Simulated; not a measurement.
# Hf3Si2Al2, HSE06: a self-consistent calculation at fixed positions

Program: an electronic-structure code (development build), plane waves with its own PAW datasets. The cell is a known structure type with other elements put in, at an estimated volume. It was generated, and needn't be a real material.

## Input

Lengths are in Å, energies in eV and positions fractional. Keys for the starting density, mixing and convergence are left out.

```yaml
crystal:
  lattice:
    - [0.0, 0.0, 4.476705]
    - [3.704008, 0.0, 0.0]
    - [1.852004, 8.621247, -2.238352]
  atoms:
    - { symbol: Hf, position: [0.0, 0.5, 0.0] }
    - { symbol: Si, position: [0.3665, 0.6335, 0.733] }
    - { symbol: Si, position: [0.6335, 0.3665, 0.267] }
    - { symbol: Al, position: [0.4357, 0.0643, 0.8714] }
    - { symbol: Al, position: [0.5643, 0.9357, 0.1286] }
    - { symbol: Hf, position: [0.185, 0.815, 0.37] }
    - { symbol: Hf, position: [0.815, 0.185, 0.63] }
kpoints:
  mp_grid: { grid: [3, 3, 1], shift: [0, 0, 0] }
magnetization:
  spin_polarized: false
scf:
  occupations: { method: fermi_dirac, width: 0.0167 }
hamiltonian:
  pseudopotentials: { kind: paw }
  xc: hse06
basis:
  ecutwfc: 420
```

## Result

The hybrid ran on the mesh above. Its free energy and density were then corrected to a 4×5×2 mesh, by adding the change that a PBE run showed between the two meshes.

- Free energy: -49512.9636 eV per cell, -7073.2805 eV per atom (its zero depends on the PAW datasets)
- Valence electrons: 92
- k-points at the start of the run: 5
- Spin: not polarised

Electrons near each atom are the smooth valence density's integral over a sphere (radii in Å: Hf 1.40, Si 1.40, Al 1.40). The spheres may overlap, only waves up to 11 Å⁻¹ are summed, and the values aren't ionic charges.

| Atom | Electrons |
|---|---|
| Hf 1 | 23.66 |
| Si 2 | 3.59 |
| Si 3 | 3.59 |
| Al 4 | 2.81 |
| Al 5 | 2.81 |
| Hf 6 | 23.61 |
| Hf 7 | 23.61 |

Long-wave Fourier components of the smooth valence density, as its integral over the cell times exp(-iG·r), in electrons:

| h k l | d, Å | Re | Im |
|---|---|---|---|
| 0 0 1 | 8.621 | -6.35 | 0.00 |
| 1 0 0 | 4.333 | 31.9 | 0.00 |
| 1 0 -1 | 4.333 | 31.9 | 0.00 |
| 0 0 2 | 4.311 | 13.9 | 0.00 |
| 0 1 0 | 3.621 | -4.33 | 0.00 |
| 0 1 1 | 3.621 | -4.31 | 0.00 |
| 1 0 1 | 3.532 | -14.8 | 0.00 |
| 1 0 -2 | 3.532 | -14.8 | 0.00 |
| 0 1 2 | 3.114 | -48.4 | 0.00 |
| 0 1 -1 | 3.114 | -48.4 | 0.00 |
| 0 0 3 | 2.874 | 42.3 | 0.00 |
| 1 1 0 | 2.854 | 17.6 | 0.00 |
| 1 -1 -1 | 2.854 | 17.6 | 0.00 |
| 1 0 2 | 2.732 | 46.1 | 0.00 |

This state isn't known to be the ground state.
